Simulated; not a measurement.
# Ca4H4Br4, PBE: a self-consistent calculation at fixed positions

Program: an electronic-structure code (development build), plane waves with its own PAW datasets. The cell is strained, with displaced atoms. It was generated, and needn't be a real material.

## Input

Lengths are in Å, energies in eV and positions fractional. Keys for the starting density, mixing and convergence are left out.

```yaml
crystal:
  lattice:
    - [7.512628, 0.015235, -0.000464]
    - [0.007618, 3.70573, -0.081408]
    - [3.755839, -0.159313, 7.929333]
  atoms:
    - { symbol: Ca, position: [0.426599, 0.496363, 0.14574] }
    - { symbol: Ca, position: [0.928509, 0.50294, 0.14542] }
    - { symbol: Ca, position: [0.317012, 0.99758, 0.866382] }
    - { symbol: Ca, position: [0.823015, 0.009614, 0.862444] }
    - { symbol: H, position: [0.991712, 0.011924, 0.007258] }
    - { symbol: H, position: [0.497978, 0.996165, 0.002696] }
    - { symbol: H, position: [0.244194, 0.500733, 0.99857] }
    - { symbol: H, position: [0.749918, 0.507036, 0.004617] }
    - { symbol: Br, position: [0.161495, 0.502227, 0.672144] }
    - { symbol: Br, position: [0.665721, 0.495612, 0.672126] }
    - { symbol: Br, position: [0.081184, 0.003984, 0.334976] }
    - { symbol: Br, position: [0.583182, 0.001655, 0.333151] }
kpoints:
  mp_grid: { grid: [3, 5, 3], shift: [0.0, 0.5, 0.0] }
magnetization:
  spin_polarized: false
scf:
  occupations: { method: fermi_dirac }
  lower_state_search: "off"
hamiltonian:
  pseudopotentials: { kind: paw }
  xc: pbe
basis:
  ecutwfc: 420
```

## Result

- Free energy: -18478.9005 eV per cell, -1539.9084 eV per atom (its zero depends on the PAW datasets)
- Energy extrapolated to zero smearing: -18478.9005 eV per cell
- Valence electrons: 72
- k-points at the start of the run: 23
- Spin: not polarised

Electrons near each atom are the smooth valence density's integral over a sphere (radii in Å: Ca 1.40, H 0.66, Br 1.40). The spheres may overlap, only waves up to 11 Å⁻¹ are summed, and the values aren't ionic charges.

| Atom | Electrons |
|---|---|
| Ca 1 | 8.51 |
| Ca 2 | 8.54 |
| Ca 3 | 8.53 |
| Ca 4 | 8.53 |
| H 5 | 0.72 |
| H 6 | 0.71 |
| H 7 | 0.72 |
| H 8 | 0.71 |
| Br 9 | 6.12 |
| Br 10 | 6.11 |
| Br 11 | 6.12 |
| Br 12 | 6.12 |

Long-wave Fourier components of the smooth valence density, as its integral over the cell times exp(-iG·r), in electrons:

| h k l | d, Å | Re | Im |
|---|---|---|---|
| 0 0 1 | 7.924 | 14.5 | -0.55 |
| 1 0 1 | 6.788 | 0.01 | 0.06 |
| 1 0 0 | 6.788 | 0.54 | -0.03 |
| 1 0 2 | 4.321 | 0.07 | -0.24 |
| 1 0 -1 | 4.321 | 0.13 | -0.51 |
| 0 0 2 | 3.962 | -10.6 | 0.51 |
| 2 0 1 | 3.756 | 0.01 | 0.28 |
| 0 1 0 | 3.703 | -0.01 | -0.50 |
| 0 1 -1 | 3.412 | 0.22 | -6.65 |
| 2 0 2 | 3.394 | -0.74 | -6.40 |
| 2 0 0 | 3.394 | 0.04 | 6.85 |
| 0 1 1 | 3.301 | 0.47 | 6.55 |
| 1 1 0 | 3.282 | 0.44 | -0.05 |
| 1 -1 1 | 3.271 | -0.24 | -0.39 |

This state isn't known to be the ground state.
